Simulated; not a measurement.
# Al3Y3Ge2Ni, PBE: a self-consistent calculation at fixed positions

Program: an electronic-structure code (development build), plane waves with its own PAW datasets. The cell is strained, with displaced atoms. It was generated, and needn't be a real material.

## Input

Lengths are in Å, energies in eV and positions fractional. Keys for the starting density, mixing and convergence are left out.

```yaml
crystal:
  lattice:
    - [6.941396, -0.000124, -0.005026]
    - [-0.000124, 7.142996, -0.029937]
    - [-0.003007, -0.017909, 4.242166]
  atoms:
    - { symbol: Al, position: [0.250035, 0.008818, 0.477474] }
    - { symbol: Al, position: [0.751712, 0.770982, 0.505862] }
    - { symbol: Al, position: [0.006438, 0.224928, 0.474042] }
    - { symbol: "Y", position: [0.598199, 0.015546, 0.024649] }
    - { symbol: "Y", position: [0.390882, 0.42506, 0.010122] }
    - { symbol: "Y", position: [0.990401, 0.596934, 0.992909] }
    - { symbol: Ge, position: [0.311206, 0.669327, 0.511263] }
    - { symbol: Ge, position: [0.679647, 0.347364, 0.519788] }
    - { symbol: Ni, position: [0.981391, 0.007888, 0.056055] }
kpoints:
  mp_grid: { grid: [3, 3, 4], shift: [0.0, 0.0, 0.0] }
magnetization:
  spin_polarized: false
scf:
  occupations: { method: fermi_dirac }
  lower_state_search: "off"
hamiltonian:
  pseudopotentials: { kind: paw }
  xc: pbe
basis:
  ecutwfc: 420
```

## Result

- Free energy: -27588.4474 eV per cell, -3065.3830 eV per atom (its zero depends on the PAW datasets)
- Energy extrapolated to zero smearing: -27588.3272 eV per cell
- Valence electrons: 88
- k-points at the start of the run: 19
- Spin: not polarised

Electrons near each atom are the smooth valence density's integral over a sphere (radii in Å: Al 1.40, Y 1.40, Ge 1.40, Ni 1.38). The spheres may overlap, only waves up to 11 Å⁻¹ are summed, and the values aren't ionic charges.

| Atom | Electrons |
|---|---|
| Al 1 | 2.15 |
| Al 2 | 1.96 |
| Al 3 | 2.22 |
| Y 4 | 8.93 |
| Y 5 | 8.94 |
| Y 6 | 8.88 |
| Ge 7 | 13.00 |
| Ge 8 | 12.92 |
| Ni 9 | 17.48 |

Long-wave Fourier components of the smooth valence density, as its integral over the cell times exp(-iG·r), in electrons:

| h k l | d, Å | Re | Im |
|---|---|---|---|
| 0 1 0 | 7.143 | -0.47 | -0.01 |
| 1 0 0 | 6.941 | 3.31 | 1.68 |
| 1 -1 0 | 4.978 | -0.82 | 2.50 |
| 1 1 0 | 4.978 | 28.8 | 14.2 |
| 0 0 1 | 4.242 | 9.40 | -4.80 |
| 0 1 -1 | 3.661 | 19.8 | 6.24 |
| 0 1 1 | 3.634 | 18.8 | -8.37 |
| 1 0 -1 | 3.622 | 17.5 | 6.73 |
| 1 0 1 | 3.617 | 17.9 | -2.67 |
| 0 2 0 | 3.571 | 16.4 | -2.69 |
| 2 0 0 | 3.471 | 8.21 | 3.47 |
| 1 1 -1 | 3.240 | -13.8 | 17.1 |
| 1 -1 1 | 3.236 | 21.8 | -2.20 |
| 1 -1 -1 | 3.221 | 17.7 | 9.17 |

This state isn't known to be the ground state.
